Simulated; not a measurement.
# BaP2Zn2, r2SCAN: a self-consistent calculation at fixed positions

Program: an electronic-structure code (development build), plane waves with its own PAW datasets. The cell is strained, with displaced atoms. It was generated, and needn't be a real material.

## Input

Lengths are in Å, energies in eV and positions fractional. Keys for the starting density, mixing and convergence are left out.

```yaml
crystal:
  lattice:
    - [-0.001389, 4.027501, 0.008754]
    - [4.02426, -0.001389, 0.005374]
    - [2.002592, 1.99865, -6.646228]
  atoms:
    - { symbol: Ba, position: [0.978294, 0.959854, 0.011965] }
    - { symbol: P, position: [0.352199, 0.381468, 0.276932] }
    - { symbol: P, position: [0.628512, 0.652022, 0.707247] }
    - { symbol: Zn, position: [0.759667, 0.235837, 0.494776] }
    - { symbol: Zn, position: [0.209236, 0.741168, 0.498087] }
kpoints:
  mp_grid: { grid: [5, 5, 3], shift: [0.0, 0.0, 0.5] }
magnetization:
  spin_polarized: false
scf:
  occupations: { method: gaussian, width: 0.2536 }
  lower_state_search: "off"
hamiltonian:
  pseudopotentials: { kind: paw }
  xc: r2scan
basis:
  ecutwfc: 500
```

## Result

- Free energy: -14138.0771 eV per cell, -2827.6154 eV per atom (its zero depends on the PAW datasets)
- Energy extrapolated to zero smearing: -14138.0754 eV per cell
- Valence electrons: 44
- k-points at the start of the run: 38
- Spin: not polarised

Electrons near each atom are the smooth valence density's integral over a sphere (radii in Å: Ba 1.40, P 1.39, Zn 1.40). The spheres may overlap, only waves up to 11 Å⁻¹ are summed, and the values aren't ionic charges.

| Atom | Electrons |
|---|---|
| Ba 1 | 7.34 |
| P 2 | 4.64 |
| P 3 | 4.63 |
| Zn 4 | 11.42 |
| Zn 5 | 11.43 |

Long-wave Fourier components of the smooth valence density, as the integral over the cell of the density times exp(-iG·r), in electrons:

| h k l | d, Å | Re | Im |
|---|---|---|---|
| 0 0 1 | 6.653 | -16.1 | -1.16 |
| 1 0 0 | 3.859 | 4.18 | 0.74 |
| 0 1 0 | 3.855 | 1.34 | 1.68 |
| 1 0 1 | 3.850 | -1.31 | -0.42 |
| 0 1 1 | 3.849 | 0.97 | 1.03 |
| 0 0 2 | 3.327 | 17.6 | -0.24 |
| 1 0 -1 | 2.988 | 3.68 | 0.52 |
| 0 1 -1 | 2.984 | 6.20 | 0.57 |
| 0 1 2 | 2.976 | 7.24 | 0.40 |
| 1 0 2 | 2.975 | 8.82 | 0.81 |
| 1 -1 0 | 2.848 | -9.87 | -0.20 |
| 1 1 1 | 2.846 | -9.78 | -2.18 |
| 1 1 0 | 2.621 | 17.3 | 3.60 |
| 1 -1 -1 | 2.619 | 17.3 | -0.13 |

This state isn't known to be the ground state.
